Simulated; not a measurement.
# ThS, LDA: a self-consistent calculation at fixed positions

Program: an electronic-structure code (development build), plane waves with its own PAW datasets. The cell is strained, with displaced atoms. It was generated, and needn't be a real material.

## Input

Lengths are in Å, energies in eV and positions fractional. Keys for the starting density, mixing and convergence are left out.

```yaml
crystal:
  lattice:
    - [-0.014469, 2.809763, 2.895261]
    - [2.851948, 0.015545, 2.865247]
    - [2.891691, 2.819492, -0.024198]
  atoms:
    - { symbol: Th, position: [0.948711, 0.076995, 0.962442] }
    - { symbol: S, position: [0.547013, 0.446155, 0.434753] }
kpoints:
  mp_grid: { grid: [5, 6, 5], shift: [0.5, 0.5, 0.0] }
magnetization:
  spin_polarized: false
scf:
  occupations: { method: fermi_dirac }
  lower_state_search: "off"
hamiltonian:
  pseudopotentials: { kind: paw }
  xc: lda
basis:
  ecutwfc: 420
```

## Result

- Free energy: -13744.8426 eV per cell, -6872.4213 eV per atom (its zero depends on the PAW datasets)
- Energy extrapolated to zero smearing: -13744.8231 eV per cell
- Valence electrons: 18
- k-points at the start of the run: 75
- Spin: not polarised

Electrons near each atom are the smooth valence density's integral over a sphere (radii in Å: Th 1.40, S 1.32). The spheres may overlap, only waves up to 11 Å⁻¹ are summed, and the values aren't ionic charges.

| Atom | Electrons |
|---|---|
| Th 1 | 8.75 |
| S 2 | 5.70 |

Long-wave Fourier components of the smooth valence density, as its integral over the cell times exp(-iG·r), in electrons:

| h k l | d, Å | Re | Im |
|---|---|---|---|
| 0 0 1 | 3.329 | 1.70 | -0.16 |
| 1 0 0 | 3.313 | 1.45 | 2.43 |
| 1 1 1 | 3.293 | 1.83 | -1.04 |
| 0 1 0 | 3.268 | 1.15 | -3.19 |
| 1 1 0 | 2.892 | 5.99 | -0.47 |
| 0 1 1 | 2.879 | 5.14 | 0.80 |
| 1 0 1 | 2.807 | 5.10 | 2.00 |
| 1 0 -1 | 2.060 | 1.90 | -0.54 |
| 1 2 1 | 2.021 | 1.62 | 0.22 |
| 1 1 2 | 2.019 | 1.55 | 0.98 |
| 2 1 1 | 2.016 | 1.91 | 0.56 |
| 0 1 -1 | 2.012 | 1.72 | -0.78 |
| 1 -1 0 | 2.001 | 1.37 | 0.21 |
| 1 1 -1 | 1.748 | 0.05 | 0.01 |

This state isn't known to be the ground state.
